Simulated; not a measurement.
# ZnO4C4H4, RPBE: a self-consistent calculation at fixed positions

Program: an electronic-structure code (development build), plane waves with its own PAW datasets. The cell matches entry 7012468 of the Crystallography Open Database, at 0.994 times its volume per atom.

## Input

Lengths are in Å, energies in eV and positions fractional. Keys for the starting density, mixing and convergence are left out.

```yaml
crystal:
  lattice:
    - [3.785215, 2.986402, 0.0]
    - [3.785215, -2.986402, 0.0]
    - [1.981327, 0.0, -5.91813]
  atoms:
    - { symbol: Zn, position: [0.9956, 0.0044, 0.0] }
    - { symbol: O, position: [0.8061, 0.2007, 0.7488] }
    - { symbol: O, position: [0.7993, 0.1939, 0.2512] }
    - { symbol: C, position: [0.392, 0.414, 0.5863] }
    - { symbol: C, position: [0.586, 0.608, 0.4137] }
    - { symbol: H, position: [0.231, 0.538, 0.6679] }
    - { symbol: H, position: [0.462, 0.769, 0.3321] }
    - { symbol: H, position: [0.299541, 0.301958, 0.50174] }
    - { symbol: H, position: [0.698042, 0.700459, 0.49826] }
    - { symbol: C, position: [0.5435, 0.1941, 0.7576] }
    - { symbol: C, position: [0.8059, 0.4565, 0.2424] }
    - { symbol: O, position: [0.4096, 0.0128, 0.9029] }
    - { symbol: O, position: [0.9872, 0.5904, 0.0971] }
kpoints:
  mp_grid: { grid: [4, 4, 3], shift: [0.5, 0.5, 0.5] }
magnetization:
  spin_polarized: false
scf:
  occupations: { method: methfessel_paxton, width: 0.2675 }
  lower_state_search: "off"
hamiltonian:
  pseudopotentials: { kind: paw }
  xc: rpbe
basis:
  ecutwfc: 420
```

## Result

- Free energy: -6673.7197 eV per cell, -513.3631 eV per atom (its zero depends on the PAW datasets)
- Energy extrapolated to zero smearing: -6673.7197 eV per cell
- Valence electrons: 56
- k-points at the start of the run: 16
- Spin: not polarised

Electrons near each atom are the smooth valence density's integral over a sphere (radii in Å: Zn 1.40, O 0.95, C 1.06, H 0.66). The spheres may overlap, only waves up to 11 Å⁻¹ are summed, and the values aren't ionic charges.

| Atom | Electrons |
|---|---|
| Zn 1 | 11.87 |
| O 2 | 6.00 |
| O 3 | 6.00 |
| C 4 | 4.88 |
| C 5 | 4.88 |
| H 6 | 1.04 |
| H 7 | 1.04 |
| H 8 | 0.91 |
| H 9 | 0.91 |
| C 10 | 5.65 |
| C 11 | 5.65 |
| O 12 | 6.01 |
| O 13 | 6.01 |

Long-wave Fourier components of the smooth valence density, as its integral over the cell times exp(-iG·r), in electrons:

| h k l | d, Å | Re | Im |
|---|---|---|---|
| 0 0 1 | 5.918 | 11.5 | 0.00 |
| 0 1 0 | 4.591 | 5.96 | -10.1 |
| 1 0 0 | 4.591 | 5.96 | 10.1 |
| 0 1 1 | 4.048 | 21.2 | 8.70 |
| 1 0 1 | 4.048 | 21.2 | -8.70 |
| 1 1 1 | 3.621 | -4.52 | 0.00 |
| 1 1 0 | 3.589 | 10.7 | 0.00 |
| 0 1 -1 | 3.316 | 8.38 | -6.13 |
| 1 0 -1 | 3.316 | 8.38 | 6.13 |
| 1 -1 0 | 2.986 | -2.53 | -0.79 |
| 0 0 2 | 2.959 | 1.34 | 0.00 |
| 0 1 2 | 2.755 | 4.69 | 18.7 |
| 1 0 2 | 2.755 | 4.69 | -18.7 |
| 1 1 2 | 2.752 | 5.09 | 0.00 |

This state isn't known to be the ground state.
